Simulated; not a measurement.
# TiInPd2, a composed functional: a self-consistent calculation at fixed positions

Program: an electronic-structure code (development build), plane waves with its own PAW datasets. The cell is a known structure type with other elements put in, then strained and with its atoms displaced. It was generated, and needn't be a real material.

## Input

Lengths are in Å, energies in eV and positions fractional. Keys for the starting density, mixing and convergence are left out.

```yaml
crystal:
  lattice:
    - [-0.012696, 3.201353, 3.16757]
    - [2.86812, 0.01633, 3.138544]
    - [2.859673, 3.16388, 0.024777]
  atoms:
    - { symbol: Ti, position: [0.485637, 0.508617, 0.493078] }
    - { symbol: In, position: [0.011001, 0.978323, 0.997659] }
    - { symbol: Pd, position: [0.241534, 0.245809, 0.260587] }
    - { symbol: Pd, position: [0.74982, 0.74751, 0.73993] }
kpoints:
  mp_grid: { grid: [5, 5, 5], shift: [0.5, 0.0, 0.5] }
magnetization:
  spin_polarized: false
scf:
  occupations: { method: fermi_dirac }
  lower_state_search: "off"
hamiltonian:
  pseudopotentials: { kind: paw }
  xc: { exchange: r2scan, correlation: pbesol }
basis:
  ecutwfc: 500
```

## Result

- Free energy: -22118.3391 eV per cell, -5529.5848 eV per atom (its zero depends on the PAW datasets)
- Energy extrapolated to zero smearing: -22118.2934 eV per cell
- Valence electrons: 61
- k-points at the start of the run: 63
- Spin: not polarised

Electrons near each atom are the smooth valence density's integral over a sphere (radii in Å: Ti 1.40, In 1.40, Pd 1.40). The spheres may overlap, only waves up to 11 Å⁻¹ are summed, and the values aren't ionic charges.

| Atom | Electrons |
|---|---|
| Ti 1 | 11.10 |
| In 2 | 11.99 |
| Pd 3 | 17.74 |
| Pd 4 | 17.74 |

Long-wave Fourier components of the smooth valence density, as the integral over the cell of the density times exp(-iG·r), in electrons:

| h k l | d, Å | Re | Im |
|---|---|---|---|
| 1 0 0 | 3.553 | 1.15 | -1.33 |
| 1 1 1 | 3.533 | 1.32 | 0.10 |
| 0 1 0 | 3.512 | 0.51 | 1.62 |
| 0 0 1 | 3.499 | -1.26 | -0.22 |
| 1 0 1 | 3.174 | -8.90 | -0.03 |
| 1 1 0 | 3.140 | -8.77 | -0.36 |
| 0 1 1 | 2.870 | -8.37 | 0.58 |
| 2 1 1 | 2.252 | 28.4 | 2.29 |
| 0 1 -1 | 2.214 | 27.8 | 0.51 |
| 1 -1 0 | 2.136 | 26.5 | -0.21 |
| 1 1 2 | 2.122 | 26.3 | 1.85 |
| 1 0 -1 | 2.120 | 26.3 | 0.27 |
| 1 2 1 | 2.117 | 26.2 | 2.32 |
| 2 0 1 | 1.906 | 0.19 | -1.55 |

This state isn't known to be the ground state.
